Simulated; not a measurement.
# Os2La6, PBE: a self-consistent calculation at fixed positions

Program: an electronic-structure code (development build), plane waves with its own PAW datasets. The cell is a known structure type with other elements put in, at an estimated volume. It was generated, and needn't be a real material.

## Input

Lengths are in Å, energies in eV and positions fractional. Keys for the starting density, mixing and convergence are left out.

```yaml
crystal:
  lattice:
    - [6.309019, 0.0, 0.0]
    - [0.0, 6.309019, 0.0]
    - [0.0, 0.0, 6.309019]
  atoms:
    - { symbol: Os, position: [0.0, 0.0, 0.0] }
    - { symbol: Os, position: [0.5, 0.5, 0.5] }
    - { symbol: La, position: [0.25, 0.0, 0.5] }
    - { symbol: La, position: [0.5, 0.75, 0.0] }
    - { symbol: La, position: [0.75, 0.0, 0.5] }
    - { symbol: La, position: [0.5, 0.25, 0.0] }
    - { symbol: La, position: [0.0, 0.5, 0.75] }
    - { symbol: La, position: [0.0, 0.5, 0.25] }
kpoints:
  mp_grid: { grid: [3, 3, 3], shift: [0.5, 0.5, 0.5] }
magnetization:
  spin_polarized: false
scf:
  occupations: { method: methfessel_paxton, width: 0.0132 }
  lower_state_search: "off"
hamiltonian:
  pseudopotentials: { kind: paw }
  xc: pbe
basis:
  ecutwfc: 420
```

## Result

- Free energy: -60266.8050 eV per cell, -7533.3506 eV per atom (its zero depends on the PAW datasets)
- Energy extrapolated to zero smearing: -60266.8051 eV per cell
- Valence electrons: 98
- k-points at the start of the run: 4
- Spin: not polarised

Electrons near each atom are the smooth valence density's integral over a sphere (radii in Å: Os 1.40, La 1.40). The spheres may overlap, only waves up to 11 Å⁻¹ are summed, and the values aren't ionic charges.

| Atom | Electrons |
|---|---|
| Os 1 | 14.41 |
| Os 2 | 14.41 |
| La 3 | 8.30 |
| La 4 | 8.30 |
| La 5 | 8.30 |
| La 6 | 8.30 |
| La 7 | 8.30 |
| La 8 | 8.30 |

Long-wave Fourier components of the smooth valence density, as its integral over the cell times exp(-iG·r), in electrons:

| h k l | d, Å | Re | Im |
|---|---|---|---|
| 0 1 1 | 4.461 | 11.3 | 0.00 |
| 0 1 -1 | 4.461 | 11.3 | 0.00 |
| 1 0 1 | 4.461 | 11.3 | 0.00 |
| 1 0 -1 | 4.461 | 11.3 | 0.00 |
| 1 1 0 | 4.461 | 11.3 | 0.00 |
| 1 -1 0 | 4.461 | 11.3 | 0.00 |
| 0 0 2 | 3.155 | 27.9 | 0.00 |
| 0 2 0 | 3.155 | 27.9 | 0.00 |
| 2 0 0 | 3.155 | 27.9 | 0.00 |
| 0 1 2 | 2.821 | 14.2 | 0.00 |
| 0 1 -2 | 2.821 | 14.2 | 0.00 |
| 0 2 1 | 2.821 | -14.2 | 0.00 |
| 0 2 -1 | 2.821 | -14.2 | 0.00 |
| 1 0 2 | 2.821 | -14.2 | 0.00 |

This state isn't known to be the ground state.
